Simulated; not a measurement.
# FeO2H2, a composed functional: a self-consistent calculation at fixed positions

Program: an electronic-structure code (development build), plane waves with its own PAW datasets. The cell is a known structure type with other elements put in, then strained and with its atoms displaced. It was generated, and needn't be a real material.

## Input

Lengths are in Å, energies in eV and positions fractional. Keys for the starting density, mixing and convergence are left out.

```yaml
crystal:
  lattice:
    - [1.589689, 2.720922, 0.086147]
    - [-1.618003, 2.737269, -0.005297]
    - [0.126052, 0.064344, 4.316785]
  atoms:
    - { symbol: Fe, position: [0.005967, 0.996701, 0.990549], spin: 4.0 }
    - { symbol: O, position: [0.356796, 0.316141, 0.219537] }
    - { symbol: O, position: [0.662006, 0.6566, 0.779897] }
    - { symbol: H, position: [0.336159, 0.341403, 0.438707] }
    - { symbol: H, position: [0.650449, 0.676563, 0.559958] }
kpoints:
  mp_grid: { grid: [4, 4, 3], shift: [0, 0, 0] }
magnetization:
  spin_polarized: true
scf:
  occupations: { method: fermi_dirac, width: 0.0162 }
hamiltonian:
  pseudopotentials: { kind: paw }
  xc: { exchange: pbe, correlation: pbe, exx: { coeff: 0.243 } }
basis:
  ecutwfc: 420
```

## Result

The hybrid ran on the mesh above. Its free energy and density were then corrected to a 7×6×4 mesh, by adding the change that a PBE run showed between the two meshes.

- Free energy: -5646.5262 eV per cell, -1129.3052 eV per atom (its zero depends on the PAW datasets)
- Valence electrons: 30
- k-points at the start of the run: 26
- Spin: collinear
- Total spin moment of the cell: about 4.0 μB

Electrons near each atom are the smooth valence density's integral over a sphere (radii in Å: Fe 1.40, O 0.95, H 0.66). The spheres may overlap, only waves up to 11 Å⁻¹ are summed, and the values aren't ionic charges. The spin moments are the program's own, from other spheres that don't overlap.

| Atom | Electrons | Spin moment, μB |
|---|---|---|
| Fe 1 | 15.78 | 3.39 |
| O 2 | 5.97 | 0.05 |
| O 3 | 5.98 | 0.05 |
| H 4 | 1.12 | 0.00 |
| H 5 | 1.10 | 0.00 |

Long-wave Fourier components of the smooth valence density, as its integral over the cell times exp(-iG·r), in electrons:

| h k l | d, Å | Re | Im |
|---|---|---|---|
| 0 0 1 | 4.310 | 13.9 | 0.77 |
| 0 1 0 | 2.777 | 6.35 | -0.10 |
| 1 0 0 | 2.749 | 5.48 | -0.14 |
| 1 1 0 | 2.728 | 6.65 | -0.27 |
| 1 0 1 | 2.389 | 3.08 | 0.62 |
| 0 1 -1 | 2.372 | 16.2 | 0.08 |
| 1 1 1 | 2.337 | 16.2 | 0.58 |
| 0 1 1 | 2.298 | 2.70 | 0.17 |
| 1 1 -1 | 2.274 | 2.56 | -0.90 |
| 1 0 -1 | 2.252 | 15.0 | -1.20 |
| 0 0 2 | 2.155 | 2.99 | 1.04 |
| 1 0 2 | 1.752 | 8.61 | 0.53 |
| 0 1 -2 | 1.732 | 10.4 | -0.37 |
| 1 1 2 | 1.716 | 10.1 | 0.84 |

This state isn't known to be the ground state.
